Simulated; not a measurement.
# Rb2Nb2O6, r2SCAN: a self-consistent calculation at fixed positions

Program: an electronic-structure code (development build), plane waves with its own PAW datasets. The cell is a slab in vacuum. It was generated, and needn't be a real material.

## Input

Lengths are in Å, energies in eV and positions fractional. Keys for the starting density, mixing and convergence are left out.

```yaml
crystal:
  lattice:
    - [4.25022, 0.0, 0.0]
    - [0.251693, 3.895118, 0.0]
    - [0.0, 0.0, 17.381258]
  atoms:
    - { symbol: Rb, position: [0.011213, 0.03179, 0.062279], spin: 0.0 }
    - { symbol: Rb, position: [0.018351, 0.996136, 0.26763], spin: 0.0 }
    - { symbol: Nb, position: [0.497884, 0.482494, 0.172347], spin: 1.0 }
    - { symbol: Nb, position: [0.470985, 0.528118, 0.40496], spin: -1.0 }
    - { symbol: O, position: [0.942856, 0.454179, 0.169726], spin: 0.0 }
    - { symbol: O, position: [0.936272, 0.47817, 0.391414], spin: 0.0 }
    - { symbol: O, position: [0.534916, 0.478413, 0.063323], spin: 0.0 }
    - { symbol: O, position: [0.406894, 0.466729, 0.280488], spin: 0.0 }
    - { symbol: O, position: [0.420195, 0.972342, 0.170138], spin: 0.0 }
    - { symbol: O, position: [0.373668, 0.002282, 0.396933], spin: 0.0 }
kpoints:
  mp_grid: { grid: [4, 5, 1], shift: [0.5, 0.0, 0.0] }
magnetization:
  spin_polarized: true
scf:
  occupations: { method: cold, width: 0.1355 }
hamiltonian:
  pseudopotentials: { kind: paw }
  xc: r2scan
basis:
  ecutwfc: 500
```

## Result

- Free energy: -19099.8696 eV per cell, -1909.9870 eV per atom (its zero depends on the PAW datasets)
- Energy extrapolated to zero smearing: -19099.8710 eV per cell
- Valence electrons: 80
- k-points at the start of the run: 10
- Spin: collinear
- Total spin moment of the cell: about 0.0 μB

Electrons near each atom are the smooth valence density's integral over a sphere (radii in Å: Rb 1.40, Nb 1.40, O 0.95). The spheres may overlap, only waves up to 11 Å⁻¹ are summed, and the values aren't ionic charges. The spin moments are the program's own, from other spheres that don't overlap.

| Atom | Electrons | Spin moment, μB |
|---|---|---|
| Rb 1 | 7.57 | 0.00 |
| Rb 2 | 7.69 | 0.00 |
| Nb 3 | 12.25 | -0.02 |
| Nb 4 | 11.41 | -0.10 |
| O 5 | 5.78 | 0.06 |
| O 6 | 5.62 | 0.02 |
| O 7 | 5.65 | 0.18 |
| O 8 | 5.73 | 0.01 |
| O 9 | 5.86 | 0.00 |
| O 10 | 5.73 | 0.02 |

Long-wave Fourier components of the smooth valence density, as its integral over the cell times exp(-iG·r), in electrons:

| h k l | d, Å | Re | Im |
|---|---|---|---|
| 0 0 1 | 17.381 | 3.44 | -56.4 |
| 0 0 2 | 8.691 | -9.30 | -3.28 |
| 0 0 3 | 5.794 | -4.33 | -19.1 |
| 0 0 4 | 4.345 | -14.7 | 11.3 |
| 1 0 0 | 4.241 | -13.7 | -6.82 |
| 1 0 1 | 4.120 | -2.88 | 13.2 |
| 1 0 -1 | 4.120 | 8.48 | -6.06 |
| 0 1 0 | 3.895 | -15.3 | -3.49 |
| 1 0 2 | 3.812 | 4.50 | 2.70 |
| 1 0 -2 | 3.812 | -3.43 | 3.41 |
| 0 1 1 | 3.801 | 0.63 | 8.33 |
| 0 1 -1 | 3.801 | 5.63 | -13.7 |
| 0 1 2 | 3.554 | -1.10 | -0.76 |
| 0 1 -2 | 3.554 | 4.00 | 2.21 |

This state isn't known to be the ground state.
